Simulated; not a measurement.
# CsHgF3NdB6, PBE: a self-consistent calculation at fixed positions

Program: an electronic-structure code (development build), plane waves with its own PAW datasets. The cell is a stack of two films. It was generated, and needn't be a real material.

## Input

Lengths are in Å, energies in eV and positions fractional. Keys for the starting density, mixing and convergence are left out.

```yaml
crystal:
  lattice:
    - [4.262931, 0.007287, 0.001297]
    - [0.007287, 4.405938, -0.007836]
    - [0.002888, -0.017452, 9.851724]
  atoms:
    - { symbol: Cs, position: [0.792742, 0.596947, 0.39149] }
    - { symbol: Hg, position: [0.290709, 0.091595, 0.12989] }
    - { symbol: F, position: [0.791243, 0.098726, 0.135317] }
    - { symbol: F, position: [0.286636, 0.592931, 0.133593] }
    - { symbol: F, position: [0.284299, 0.095874, 0.38818] }
    - { symbol: Nd, position: [0.004005, 0.882156, 0.69597] }
    - { symbol: B, position: [0.219253, 0.379645, 0.885833] }
    - { symbol: B, position: [0.504418, 0.081553, 0.88409] }
    - { symbol: B, position: [0.795515, 0.383108, 0.881389] }
    - { symbol: B, position: [0.503727, 0.682673, 0.886758] }
    - { symbol: B, position: [0.505924, 0.383264, 0.769973] }
    - { symbol: B, position: [0.50458, 0.387038, 0.613343] }
kpoints:
  mp_grid: { grid: [4, 4, 2], shift: [0.5, 0.0, 0.0] }
magnetization:
  spin_polarized: false
scf:
  occupations: { method: fermi_dirac }
  lower_state_search: "off"
hamiltonian:
  pseudopotentials: { kind: paw }
  xc: pbe
basis:
  ecutwfc: 420
```

## Result

- Free energy: -30169.8468 eV per cell, -2514.1539 eV per atom (its zero depends on the PAW datasets)
- Energy extrapolated to zero smearing: -30169.5112 eV per cell
- Valence electrons: 82
- k-points at the start of the run: 16
- Spin: not polarised

Electrons near each atom are the smooth valence density's integral over a sphere (radii in Å: Cs 1.40, Hg 1.40, F 0.96, Nd 1.40, B 1.15). The spheres may overlap, only waves up to 11 Å⁻¹ are summed, and the values aren't ionic charges.

| Atom | Electrons |
|---|---|
| Cs 1 | 6.71 |
| Hg 2 | 18.56 |
| F 3 | 6.70 |
| F 4 | 6.67 |
| F 5 | 6.62 |
| Nd 6 | 11.42 |
| B 7 | 3.17 |
| B 8 | 3.17 |
| B 9 | 3.14 |
| B 10 | 3.09 |
| B 11 | 3.83 |
| B 12 | 2.69 |

Long-wave Fourier components of the smooth valence density, as its integral over the cell times exp(-iG·r), in electrons:

| h k l | d, Å | Re | Im |
|---|---|---|---|
| 0 0 1 | 9.852 | 13.0 | -9.55 |
| 0 0 2 | 4.926 | -9.01 | -16.2 |
| 0 1 0 | 4.406 | 15.6 | -7.78 |
| 1 0 0 | 4.263 | -1.86 | -16.4 |
| 0 1 -1 | 4.027 | 13.9 | 0.11 |
| 0 1 1 | 4.017 | -3.86 | -15.2 |
| 1 0 1 | 3.913 | -17.7 | -2.98 |
| 1 0 -1 | 3.912 | 5.45 | -14.3 |
| 0 1 -2 | 3.290 | -1.57 | 10.5 |
| 0 0 3 | 3.284 | -12.3 | -22.2 |
| 0 1 2 | 3.278 | -6.23 | -15.6 |
| 1 0 2 | 3.224 | -14.9 | -2.35 |
| 1 0 -2 | 3.223 | 6.16 | 3.15 |
| 1 1 0 | 3.069 | -1.58 | -1.85 |

This state isn't known to be the ground state.
